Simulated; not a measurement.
# TeK2Cl6, PBE: a self-consistent calculation at fixed positions

Program: an electronic-structure code (development build), plane waves with its own PAW datasets. The cell matches entry 1010188 of the Crystallography Open Database, at 0.995 times its volume per atom.

## Input

Lengths are in Å, energies in eV and positions fractional. Keys for the starting density, mixing and convergence are left out.

```yaml
crystal:
  lattice:
    - [0.0, 7.158339, 0.0]
    - [7.158339, 0.0, 0.0]
    - [3.579169, 3.579169, -5.061754]
  atoms:
    - { symbol: Te, position: [0.0, 0.0, 0.0] }
    - { symbol: K, position: [0.25, 0.75, 0.5] }
    - { symbol: K, position: [0.75, 0.25, 0.5] }
    - { symbol: Cl, position: [0.25, 0.25, 0.5] }
    - { symbol: Cl, position: [0.75, 0.75, 0.5] }
    - { symbol: Cl, position: [0.251, 0.251, 0.0] }
    - { symbol: Cl, position: [0.251, 0.749, 0.0] }
    - { symbol: Cl, position: [0.749, 0.749, 0.0] }
    - { symbol: Cl, position: [0.749, 0.251, 0.0] }
kpoints:
  mp_grid: { grid: [3, 3, 4], shift: [0.0, 0.0, 0.0] }
magnetization:
  spin_polarized: false
scf:
  occupations: { method: methfessel_paxton, width: 0.0116 }
  lower_state_search: "off"
hamiltonian:
  pseudopotentials: { kind: paw }
  xc: pbe
basis:
  ecutwfc: 420
```

## Result

- Free energy: -16543.6936 eV per cell, -1838.1882 eV per atom (its zero depends on the PAW datasets)
- Energy extrapolated to zero smearing: -16543.6936 eV per cell
- Valence electrons: 76
- k-points at the start of the run: 14
- Spin: not polarised

Electrons near each atom are the smooth valence density's integral over a sphere (radii in Å: Te 1.40, K 1.40, Cl 1.28). The spheres may overlap, only waves up to 11 Å⁻¹ are summed, and the values aren't ionic charges.

| Atom | Electrons |
|---|---|
| Te 1 | 13.87 |
| K 2 | 7.77 |
| K 3 | 7.77 |
| Cl 4 | 6.20 |
| Cl 5 | 6.20 |
| Cl 6 | 6.19 |
| Cl 7 | 6.19 |
| Cl 8 | 6.19 |
| Cl 9 | 6.19 |

Long-wave Fourier components of the smooth valence density, as its integral over the cell times exp(-iG·r), in electrons:

| h k l | d, Å | Re | Im |
|---|---|---|---|
| 0 1 0 | 5.845 | 13.1 | 0.00 |
| 0 1 1 | 5.845 | 13.1 | 0.00 |
| 1 0 0 | 5.845 | 13.1 | 0.00 |
| 1 0 1 | 5.845 | 13.1 | 0.00 |
| 0 0 1 | 5.062 | 9.79 | 0.00 |
| 1 -1 0 | 5.062 | 9.78 | 0.00 |
| 1 1 1 | 5.062 | 9.78 | 0.00 |
| 1 1 0 | 3.579 | 13.2 | 0.00 |
| 1 1 2 | 3.579 | 13.2 | 0.00 |
| 1 -1 1 | 3.579 | 13.2 | 0.00 |
| 1 -1 -1 | 3.579 | 13.2 | 0.00 |
| 0 2 1 | 3.579 | 13.2 | 0.00 |
| 2 0 1 | 3.579 | 13.2 | 0.00 |
| 0 1 2 | 3.052 | 9.25 | 0.00 |

This state isn't known to be the ground state.
